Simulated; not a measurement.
# K3Au3Sb2, PBE: a self-consistent calculation at fixed positions

Program: an electronic-structure code (development build), plane waves with its own PAW datasets. The cell matches entry 1510504 of the Crystallography Open Database, at 1.044 times its volume per atom.

## Input

Lengths are in Å, energies in eV and positions fractional. Keys for the starting density, mixing and convergence are left out.

```yaml
crystal:
  lattice:
    - [6.286862, 0.0, 0.0]
    - [-3.143431, 5.444586, 0.0]
    - [-3.143431, 1.814862, 7.276175]
  atoms:
    - { symbol: K, position: [0.5, 0.5, 0.5] }
    - { symbol: Au, position: [0.5, 1.0, 0.0] }
    - { symbol: Au, position: [0.0, 0.5, 0.0] }
    - { symbol: Au, position: [0.5, 0.5, 0.0] }
    - { symbol: Sb, position: [0.2423, 0.7577, 0.7269] }
    - { symbol: Sb, position: [0.7577, 0.2423, 0.2731] }
    - { symbol: K, position: [0.0807, 0.9193, 0.2421] }
    - { symbol: K, position: [0.9193, 0.0807, 0.7579] }
kpoints:
  mp_grid: { grid: [4, 4, 3], shift: [0.5, 0.5, 0.0] }
magnetization:
  spin_polarized: false
scf:
  occupations: { method: fermi_dirac }
  lower_state_search: "off"
hamiltonian:
  pseudopotentials: { kind: paw }
  xc: pbe
basis:
  ecutwfc: 420
```

## Result

- Free energy: -57034.0864 eV per cell, -7129.2608 eV per atom (its zero depends on the PAW datasets)
- Energy extrapolated to zero smearing: -57034.0860 eV per cell
- Valence electrons: 114
- k-points at the start of the run: 16
- Spin: not polarised

Electrons near each atom are the smooth valence density's integral over a sphere (radii in Å: K 1.40, Au 1.40, Sb 1.40). The spheres may overlap, only waves up to 11 Å⁻¹ are summed, and the values aren't ionic charges.

| Atom | Electrons |
|---|---|
| K 1 | 7.79 |
| Au 2 | 17.82 |
| Au 3 | 17.82 |
| Au 4 | 17.82 |
| Sb 5 | 13.21 |
| Sb 6 | 13.21 |
| K 7 | 7.84 |
| K 8 | 7.84 |

Long-wave Fourier components of the smooth valence density, as its integral over the cell times exp(-iG·r), in electrons:

| h k l | d, Å | Re | Im |
|---|---|---|---|
| 0 0 1 | 7.276 | 41.3 | 0.00 |
| 0 1 0 | 5.283 | -9.58 | 0.00 |
| 1 0 0 | 5.283 | -9.58 | 0.00 |
| 1 -1 -1 | 5.283 | -9.58 | 0.00 |
| 0 1 1 | 4.872 | -25.5 | 0.00 |
| 1 0 -1 | 4.872 | -25.5 | 0.00 |
| 1 -1 0 | 4.872 | -25.5 | 0.00 |
| 0 1 -1 | 3.854 | 7.51 | 0.00 |
| 1 0 1 | 3.854 | 7.51 | 0.00 |
| 1 -1 -2 | 3.854 | 7.51 | 0.00 |
| 0 0 2 | 3.638 | 15.1 | 0.00 |
| 1 0 -2 | 3.406 | -22.8 | 0.00 |
| 1 -1 1 | 3.406 | -22.8 | 0.00 |
| 0 1 2 | 3.406 | -22.8 | 0.00 |

This state isn't known to be the ground state.
